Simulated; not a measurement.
# Ca2IF, PBE: a self-consistent calculation at fixed positions

Program: an electronic-structure code (development build), plane waves with its own PAW datasets. The cell is a known structure type with other elements put in, at an estimated volume. It was generated, and needn't be a real material.

## Input

Lengths are in Å, energies in eV and positions fractional. Keys for the starting density, mixing and convergence are left out.

```yaml
crystal:
  lattice:
    - [4.22566, 0.0, 0.0]
    - [-2.11283, 3.659529, 0.0]
    - [-2.11283, 1.219843, 7.251928]
  atoms:
    - { symbol: Ca, position: [0.2297, 0.7703, 0.6891] }
    - { symbol: Ca, position: [0.7703, 0.2297, 0.3109] }
    - { symbol: I, position: [0.0, 0.0, 0.0] }
    - { symbol: F, position: [0.5, 0.5, 0.5] }
kpoints:
  mp_grid: { grid: [5, 5, 3], shift: [0.0, 0.0, 0.5] }
magnetization:
  spin_polarized: false
scf:
  occupations: { method: cold, width: 0.178 }
  lower_state_search: "off"
hamiltonian:
  pseudopotentials: { kind: paw }
  xc: pbe
basis:
  ecutwfc: 420
```

## Result

- Free energy: -11958.5555 eV per cell, -2989.6389 eV per atom (its zero depends on the PAW datasets)
- Energy extrapolated to zero smearing: -11958.5514 eV per cell
- Valence electrons: 44
- k-points at the start of the run: 24
- Spin: not polarised

Electrons near each atom are the smooth valence density's integral over a sphere (radii in Å: Ca 1.40, I 1.40, F 0.96). The spheres may overlap, only waves up to 11 Å⁻¹ are summed, and the values aren't ionic charges.

| Atom | Electrons |
|---|---|
| Ca 1 | 8.37 |
| Ca 2 | 8.37 |
| I 3 | 15.15 |
| F 4 | 6.62 |

Long-wave Fourier components of the smooth valence density, as its integral over the cell times exp(-iG·r), in electrons:

| h k l | d, Å | Re | Im |
|---|---|---|---|
| 0 0 1 | 7.252 | 1.97 | 0.00 |
| 0 0 2 | 3.626 | 8.45 | 0.00 |
| 0 1 0 | 3.609 | 7.43 | 0.00 |
| 1 0 0 | 3.609 | 7.43 | 0.00 |
| 1 -1 -1 | 3.609 | 7.42 | 0.00 |
| 0 1 1 | 3.469 | 5.19 | 0.00 |
| 1 0 -1 | 3.469 | 5.19 | 0.00 |
| 1 -1 0 | 3.469 | 5.20 | 0.00 |
| 0 1 -1 | 3.036 | 25.5 | 0.00 |
| 1 0 1 | 3.036 | 25.5 | 0.00 |
| 1 -1 -2 | 3.036 | 25.5 | 0.00 |
| 0 1 2 | 2.801 | 10.4 | 0.00 |
| 1 0 -2 | 2.801 | 10.4 | 0.00 |
| 1 -1 1 | 2.801 | 10.4 | 0.00 |

This state isn't known to be the ground state.
